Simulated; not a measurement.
# O10V4Na2, a composed functional: a self-consistent calculation at fixed positions

Program: an electronic-structure code (development build), plane waves with its own PAW datasets. The cell is strained, with displaced atoms. It was generated, and needn't be a real material.

## Input

Lengths are in Å, energies in eV and positions fractional. Keys for the starting density, mixing and convergence are left out.

```yaml
crystal:
  lattice:
    - [10.68716648, 0.01460675, -0.1432536]
    - [0.00466639, 3.6018783, 0.01111692]
    - [-0.06023292, 0.01463137, 4.79908244]
  atoms:
    - { symbol: O, position: [0.42311211, 0.77534138, 0.5093474] }
    - { symbol: O, position: [0.07682116, 0.74656297, 0.50419441] }
    - { symbol: O, position: [0.92431539, 0.26726379, 0.50896997] }
    - { symbol: O, position: [0.57662614, 0.23338847, 0.48974851] }
    - { symbol: O, position: [0.25669441, 0.26946564, 0.50411396] }
    - { symbol: O, position: [0.74721485, 0.75957505, 0.48271682] }
    - { symbol: V, position: [0.39966412, 0.28229449, 0.38777716] }
    - { symbol: V, position: [0.1004933, 0.24193245, 0.40179936] }
    - { symbol: V, position: [0.90950903, 0.75582308, 0.61731847] }
    - { symbol: V, position: [0.59637622, 0.77782869, 0.61438359] }
    - { symbol: Na, position: [0.24460095, 0.74174321, 0.85860733] }
    - { symbol: Na, position: [0.75131379, 0.2480127, 0.14133958] }
    - { symbol: O, position: [0.39826385, 0.23667817, 0.06977543] }
    - { symbol: O, position: [0.11560639, 0.25434515, 0.06797078] }
    - { symbol: O, position: [0.88088651, 0.75182189, 0.95891693] }
    - { symbol: O, position: [0.61918993, 0.74369108, 0.95442318] }
kpoints:
  mp_grid: { grid: [2, 5, 4], shift: [0.5, 0.5, 0.0] }
magnetization:
  spin_polarized: false
scf:
  occupations: { method: fermi_dirac, width: 0.076 }
  lower_state_search: "off"
hamiltonian:
  pseudopotentials: { kind: paw }
  xc:
    exchange: { pbe: { weight: 1.0, kappa: 0.628, mu: 0.1223 } }
    correlation: pbesol
basis:
  ecutwfc: 420
```

## Result

- Free energy: -20101.8968 eV per cell, -1256.3686 eV per atom (its zero depends on the PAW datasets)
- Energy extrapolated to zero smearing: -20101.8575 eV per cell
- Valence electrons: 130
- k-points at the start of the run: 20
- Spin: not polarised

Electrons near each atom are the smooth valence density's integral over a sphere (radii in Å: O 0.95, V 1.40, Na 1.40). The spheres may overlap, only waves up to 11 Å⁻¹ are summed, and the values aren't ionic charges.

| Atom | Electrons |
|---|---|
| O 1 | 5.79 |
| O 2 | 5.81 |
| O 3 | 5.78 |
| O 4 | 5.79 |
| O 5 | 5.93 |
| O 6 | 5.77 |
| V 7 | 15.25 |
| V 8 | 14.58 |
| V 9 | 14.16 |
| V 10 | 14.52 |
| Na 11 | 8.32 |
| Na 12 | 8.37 |
| O 13 | 5.81 |
| O 14 | 5.70 |
| O 15 | 5.63 |
| O 16 | 5.66 |

Long-wave Fourier components of the smooth valence density, as the integral over the cell of the density times exp(-iG·r), in electrons:

| h k l | d, Å | Re | Im |
|---|---|---|---|
| 1 0 0 | 10.684 | -0.04 | -0.28 |
| 2 0 0 | 5.342 | 3.83 | -0.68 |
| 0 0 1 | 4.798 | -34.4 | -0.61 |
| 1 0 -1 | 4.420 | 6.67 | 0.62 |
| 1 0 1 | 4.335 | -6.97 | 3.49 |
| 2 0 -1 | 3.616 | -18.1 | -1.10 |
| 0 1 0 | 3.602 | 0.77 | 0.05 |
| 3 0 0 | 3.562 | -0.09 | -0.55 |
| 2 0 1 | 3.524 | -16.8 | 1.42 |
| 1 1 0 | 3.416 | -20.6 | 3.36 |
| 1 -1 0 | 3.410 | 18.4 | 1.88 |
| 2 1 0 | 2.990 | 2.12 | -2.35 |
| 2 -1 0 | 2.983 | 0.29 | -2.62 |
| 3 0 -1 | 2.896 | 32.5 | -0.61 |

This state isn't known to be the ground state.
